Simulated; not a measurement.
# Dy2B4C4, r2SCAN: a self-consistent calculation at fixed positions

Program: an electronic-structure code (development build), plane waves with its own PAW datasets. The cell is strained, with displaced atoms. It was generated, and needn't be a real material.

## Input

Lengths are in Å, energies in eV and positions fractional. Keys for the starting density, mixing and convergence are left out.

```yaml
crystal:
  lattice:
    - [5.482008, 0.023421, -0.006257]
    - [0.023421, 5.502931, -0.062499]
    - [-0.004165, -0.041605, 3.644105]
  atoms:
    - { symbol: Dy, position: [0.979801, 0.972136, 0.094395] }
    - { symbol: Dy, position: [0.447939, 0.515475, 0.012155] }
    - { symbol: B, position: [0.374168, 0.840672, 0.535087] }
    - { symbol: B, position: [0.145755, 0.379349, 0.507558] }
    - { symbol: B, position: [0.65717, 0.185137, 0.537238] }
    - { symbol: B, position: [0.887713, 0.632582, 0.442805] }
    - { symbol: C, position: [0.189855, 0.651335, 0.538903] }
    - { symbol: C, position: [0.307819, 0.161812, 0.460656] }
    - { symbol: C, position: [0.844916, 0.363773, 0.525967] }
    - { symbol: C, position: [0.641301, 0.841279, 0.517954] }
kpoints:
  mp_grid: { grid: [4, 3, 5], shift: [0.0, 0.0, 0.5] }
magnetization:
  spin_polarized: false
scf:
  occupations: { method: fermi_dirac, width: 0.09 }
  lower_state_search: standard
hamiltonian:
  pseudopotentials: { kind: paw }
  xc: r2scan
basis:
  ecutwfc: 500
```

## Result

- Free energy: -22861.1392 eV per cell, -2286.1139 eV per atom (its zero depends on the PAW datasets)
- Energy extrapolated to zero smearing: -22860.8990 eV per cell
- Valence electrons: 68
- k-points at the start of the run: 31
- Spin: not polarised

Electrons near each atom are the smooth valence density's integral over a sphere (radii in Å: Dy 1.40, B 1.15, C 1.06). The spheres may overlap, only waves up to 11 Å⁻¹ are summed, and the values aren't ionic charges.

| Atom | Electrons |
|---|---|
| Dy 1 | 17.97 |
| Dy 2 | 18.02 |
| B 3 | 3.90 |
| B 4 | 3.97 |
| B 5 | 3.31 |
| B 6 | 3.48 |
| C 7 | 4.49 |
| C 8 | 4.00 |
| C 9 | 4.38 |
| C 10 | 4.05 |

Long-wave Fourier components of the smooth valence density, as its integral over the cell times exp(-iG·r), in electrons:

| h k l | d, Å | Re | Im |
|---|---|---|---|
| 0 1 0 | 5.502 | -1.85 | 4.71 |
| 1 0 0 | 5.482 | 0.79 | -4.24 |
| 1 1 0 | 3.900 | 22.7 | 6.78 |
| 1 -1 0 | 3.867 | 21.5 | 6.26 |
| 0 0 1 | 3.643 | 8.11 | -8.13 |
| 0 1 -1 | 3.070 | -2.07 | 9.47 |
| 1 0 -1 | 3.037 | -2.01 | 4.37 |
| 1 0 1 | 3.031 | -1.20 | -8.45 |
| 0 1 1 | 3.006 | -0.32 | -3.27 |
| 0 2 0 | 2.751 | 18.2 | 2.16 |
| 2 0 0 | 2.741 | 15.5 | 10.2 |
| 1 1 -1 | 2.686 | 22.1 | 12.2 |
| 1 -1 1 | 2.671 | 23.2 | -5.38 |
| 1 1 1 | 2.639 | 25.8 | 0.37 |

This state isn't known to be the ground state.
